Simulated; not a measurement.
# TmCu5, LDA +U: a self-consistent calculation at fixed positions

Program: an electronic-structure code (development build), plane waves with its own PAW datasets. The cell is strained, with displaced atoms. It was generated, and needn't be a real material.

## Input

Lengths are in Å, energies in eV and positions fractional. Keys for the starting density, mixing and convergence are left out.

```yaml
crystal:
  lattice:
    - [-0.050603, 3.312881, 3.3792]
    - [3.339925, -0.03668, 3.365277]
    - [3.347987, 3.307021, -0.044743]
  atoms:
    - { symbol: Tm, position: [0.996617, 0.006841, 0.019645], spin: 2.0 }
    - { symbol: Cu, position: [0.621174, 0.577762, 0.621442], spin: 1.0 }
    - { symbol: Cu, position: [0.159829, 0.541457, 0.646379], spin: 1.0 }
    - { symbol: Cu, position: [0.611456, 0.673262, 0.118303], spin: 1.0 }
    - { symbol: Cu, position: [0.586976, 0.134826, 0.661927], spin: 1.0 }
    - { symbol: Cu, position: [0.24, 0.191691, 0.332897], spin: 1.0 }
kpoints:
  mp_grid: { grid: [5, 5, 5], shift: [0.5, 0.5, 0.5] }
magnetization:
  spin_polarized: true
  magnetic_field: -13.69
scf:
  occupations: { method: fermi_dirac, width: 0.0351 }
hamiltonian:
  pseudopotentials: { kind: paw }
  xc: lda
  hubbard:
    projectors: atomic
    sites:
      - { species: Cu, l: d, u_eff: 5.62 }
      - { species: Tm, l: f, u_eff: 7.42 }
basis:
  ecutwfc: 420
```

## Result

- Free energy: -45457.0096 eV per cell, -7576.1683 eV per atom (its zero depends on the PAW datasets)
- Energy extrapolated to zero smearing: -45457.0040 eV per cell
- Valence electrons: 118
- k-points at the start of the run: 63
- Spin: collinear
- Total spin moment of the cell: about -1.1 μB

Electrons near each atom are the smooth valence density's integral over a sphere (radii in Å: Tm 1.40, Cu 1.40). The spheres may overlap, only waves up to 11 Å⁻¹ are summed, and the values aren't ionic charges. The spin moments are the program's own, from other spheres that don't overlap.

| Atom | Electrons | Spin moment, μB |
|---|---|---|
| Tm 1 | 21.29 | -1.03 |
| Cu 2 | 19.31 | 0.00 |
| Cu 3 | 19.41 | 0.00 |
| Cu 4 | 19.15 | 0.00 |
| Cu 5 | 19.59 | 0.00 |
| Cu 6 | 18.68 | 0.00 |

Long-wave Fourier components of the smooth valence density, as its integral over the cell times exp(-iG·r), in electrons:

| h k l | d, Å | Re | Im |
|---|---|---|---|
| 1 0 0 | 3.911 | -10.0 | 0.57 |
| 0 0 1 | 3.901 | -8.11 | 10.6 |
| 0 1 0 | 3.890 | -2.78 | -1.92 |
| 1 1 1 | 3.833 | -8.23 | -5.11 |
| 1 1 0 | 3.394 | -2.89 | -6.60 |
| 0 1 1 | 3.369 | 20.6 | 0.31 |
| 1 0 1 | 3.328 | 7.16 | 4.00 |
| 1 0 -1 | 2.412 | 23.1 | 15.6 |
| 0 1 -1 | 2.387 | 19.5 | 24.7 |
| 1 -1 0 | 2.383 | 28.5 | 3.33 |
| 1 2 1 | 2.370 | 23.9 | -2.91 |
| 2 1 1 | 2.365 | 26.9 | -4.86 |
| 1 1 2 | 2.353 | 23.9 | -16.9 |
| 1 1 -1 | 2.054 | 38.7 | -18.3 |

This state isn't known to be the ground state. An open f shell has many self-consistent states, and a run often ends in a higher one.
